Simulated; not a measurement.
# In4Sr2As4, a composed functional: a self-consistent calculation at fixed positions

Program: an electronic-structure code (development build), plane waves with its own PAW datasets. The cell is a slab in vacuum. It was generated, and needn't be a real material.

## Input

Lengths are in Å, energies in eV and positions fractional. Keys for the starting density, mixing and convergence are left out.

```yaml
crystal:
  lattice:
    - [4.273771, 0.0, 0.0]
    - [0.044257, -18.440939, 0.0]
    - [0.0, 0.0, 19.76984345]
  atoms:
    - { symbol: In, position: [0.250227, 0.178206, 0.43731932] }
    - { symbol: In, position: [0.255042, 0.660958, 0.57005224] }
    - { symbol: In, position: [0.307622, 0.334603, 0.44236205] }
    - { symbol: In, position: [0.254566, 0.833324, 0.56386632] }
    - { symbol: Sr, position: [0.735743, 0.996353, 0.49874919] }
    - { symbol: Sr, position: [0.722935, 0.504633, 0.49401857] }
    - { symbol: As, position: [0.260036, 0.61067, 0.42994777] }
    - { symbol: As, position: [0.277008, 0.103399, 0.56088278] }
    - { symbol: As, position: [0.233717, 0.891331, 0.43669332] }
    - { symbol: As, position: [0.200548, 0.387176, 0.56605286] }
kpoints:
  mp_grid: { grid: [4, 1, 1], shift: [0.5, 0.5, 0.0] }
magnetization:
  spin_polarized: false
scf:
  occupations: { method: fermi_dirac }
  lower_state_search: "off"
hamiltonian:
  pseudopotentials: { kind: paw }
  xc: { exchange: r2scan, correlation: pbesol }
efield:
  axis: 3
  dipole_correction: true
basis:
  ecutwfc: 500
```

## Result

- Free energy: -49082.1179 eV per cell, -4908.2118 eV per atom (its zero depends on the PAW datasets)
- Energy extrapolated to zero smearing: -49081.8759 eV per cell
- Valence electrons: 132
- k-points at the start of the run: 2
- Spin: not polarised

Electrons near each atom are the smooth valence density's integral over a sphere (radii in Å: In 1.40, Sr 1.40, As 1.40). The spheres may overlap, only waves up to 11 Å⁻¹ are summed, and the values aren't ionic charges.

| Atom | Electrons |
|---|---|
| In 1 | 11.27 |
| In 2 | 11.24 |
| In 3 | 11.33 |
| In 4 | 11.28 |
| Sr 5 | 8.00 |
| Sr 6 | 7.97 |
| As 7 | 13.77 |
| As 8 | 13.80 |
| As 9 | 13.83 |
| As 10 | 13.78 |

Long-wave Fourier components of the smooth valence density, as the integral over the cell of the density times exp(-iG·r), in electrons:

| h k l | d, Å | Re | Im |
|---|---|---|---|
| 0 0 1 | 19.770 | -121 | 0.01 |
| 0 1 0 | 18.441 | -0.63 | 0.13 |
| 0 1 1 | 13.485 | -1.73 | 0.68 |
| 0 1 -1 | 13.485 | 2.09 | 0.04 |
| 0 0 2 | 9.885 | 91.3 | 0.18 |
| 0 2 0 | 9.220 | 4.39 | 0.86 |
| 0 1 2 | 8.712 | 4.07 | -2.28 |
| 0 1 -2 | 8.712 | -2.13 | -0.92 |
| 0 2 1 | 8.356 | -5.76 | -1.10 |
| 0 2 -1 | 8.356 | -4.83 | -1.17 |
| 0 2 2 | 6.742 | 8.24 | 1.60 |
| 0 2 -2 | 6.742 | 7.09 | 2.01 |
| 0 0 3 | 6.590 | -51.0 | -0.66 |
| 0 1 3 | 6.206 | -5.61 | 4.07 |

This state isn't known to be the ground state.
